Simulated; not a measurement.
# Pb2Tl4Zr2Se8, a composed functional: a self-consistent calculation at fixed positions

Program: an electronic-structure code (development build), plane waves with its own PAW datasets. The cell is a known structure type with other elements put in, then strained and with its atoms displaced. It was generated, and needn't be a real material.

## Input

Lengths are in Å, energies in eV and positions fractional. Keys for the starting density, mixing and convergence are left out.

```yaml
crystal:
  lattice:
    - [-0.074429, 8.305138, -0.064897]
    - [7.858241, -4.222622, -0.045229]
    - [2.304562, 0.030403, -6.411865]
  atoms:
    - { symbol: Pb, position: [0.641645, 0.016411, 0.754169] }
    - { symbol: Pb, position: [0.349521, 0.998107, 0.257915] }
    - { symbol: Tl, position: [0.606025, 0.504832, 0.764283] }
    - { symbol: Tl, position: [0.122669, 0.507225, 0.716802] }
    - { symbol: Tl, position: [0.393661, 0.518827, 0.206138] }
    - { symbol: Tl, position: [0.895753, 0.515574, 0.266596] }
    - { symbol: Zr, position: [0.127147, 0.996016, 0.75278] }
    - { symbol: Zr, position: [0.897055, 0.002431, 0.243767] }
    - { symbol: Se, position: [0.217728, 0.190626, 0.036143] }
    - { symbol: Se, position: [0.01017, 0.797602, 0.505335] }
    - { symbol: Se, position: [0.771407, 0.809797, 0.991868] }
    - { symbol: Se, position: [0.0101, 0.197503, 0.48234] }
    - { symbol: Se, position: [0.469062, 0.239873, 0.524829] }
    - { symbol: Se, position: [0.217588, 0.76403, 0.968466] }
    - { symbol: Se, position: [0.54351, 0.763797, 0.477048] }
    - { symbol: Se, position: [0.756915, 0.212745, 0.043968] }
kpoints:
  mp_grid: { grid: [3, 3, 3], shift: [0.5, 0.5, 0.5] }
magnetization:
  spin_polarized: false
scf:
  occupations: { method: fermi_dirac, width: 0.0293 }
  lower_state_search: "off"
hamiltonian:
  pseudopotentials: { kind: paw }
  xc: { exchange: rpw86, correlation: pbe }
basis:
  ecutwfc: 420
```

## Result

- Free energy: -122565.4432 eV per cell, -7660.3402 eV per atom (its zero depends on the PAW datasets)
- Energy extrapolated to zero smearing: -122565.4432 eV per cell
- Valence electrons: 232
- k-points at the start of the run: 14
- Spin: not polarised

Electrons near each atom are the smooth valence density's integral over a sphere (radii in Å: Pb 1.40, Tl 1.40, Zr 1.40, Se 1.40). The spheres may overlap, only waves up to 11 Å⁻¹ are summed, and the values aren't ionic charges.

| Atom | Electrons |
|---|---|
| Pb 1 | 11.95 |
| Pb 2 | 12.04 |
| Tl 3 | 11.25 |
| Tl 4 | 11.21 |
| Tl 5 | 11.24 |
| Tl 6 | 11.23 |
| Zr 7 | 9.98 |
| Zr 8 | 10.12 |
| Se 9 | 15.28 |
| Se 10 | 15.23 |
| Se 11 | 15.19 |
| Se 12 | 15.17 |
| Se 13 | 15.05 |
| Se 14 | 15.12 |
| Se 15 | 15.06 |
| Se 16 | 15.05 |

Long-wave Fourier components of the smooth valence density, as its integral over the cell times exp(-iG·r), in electrons:

| h k l | d, Å | Re | Im |
|---|---|---|---|
| 0 1 0 | 7.332 | 26.6 | 2.73 |
| 1 -1 0 | 7.295 | 14.0 | -1.30 |
| 1 0 0 | 7.157 | 9.13 | -2.80 |
| 0 0 1 | 6.388 | -0.02 | -4.40 |
| 0 1 1 | 5.949 | -2.07 | -1.58 |
| 1 0 1 | 5.271 | 1.30 | -2.30 |
| 1 -1 -1 | 5.236 | -8.78 | 6.03 |
| 1 -1 1 | 4.467 | -4.10 | 0.04 |
| 1 0 -1 | 4.383 | 3.34 | 5.30 |
| 1 -2 0 | 4.254 | 6.05 | -0.65 |
| 1 1 0 | 4.172 | 5.57 | 3.24 |
| 0 1 -1 | 4.154 | 8.36 | 2.82 |
| 2 -1 0 | 4.152 | -21.0 | -2.25 |
| 1 -2 -1 | 4.149 | -1.31 | 2.43 |

This state isn't known to be the ground state.
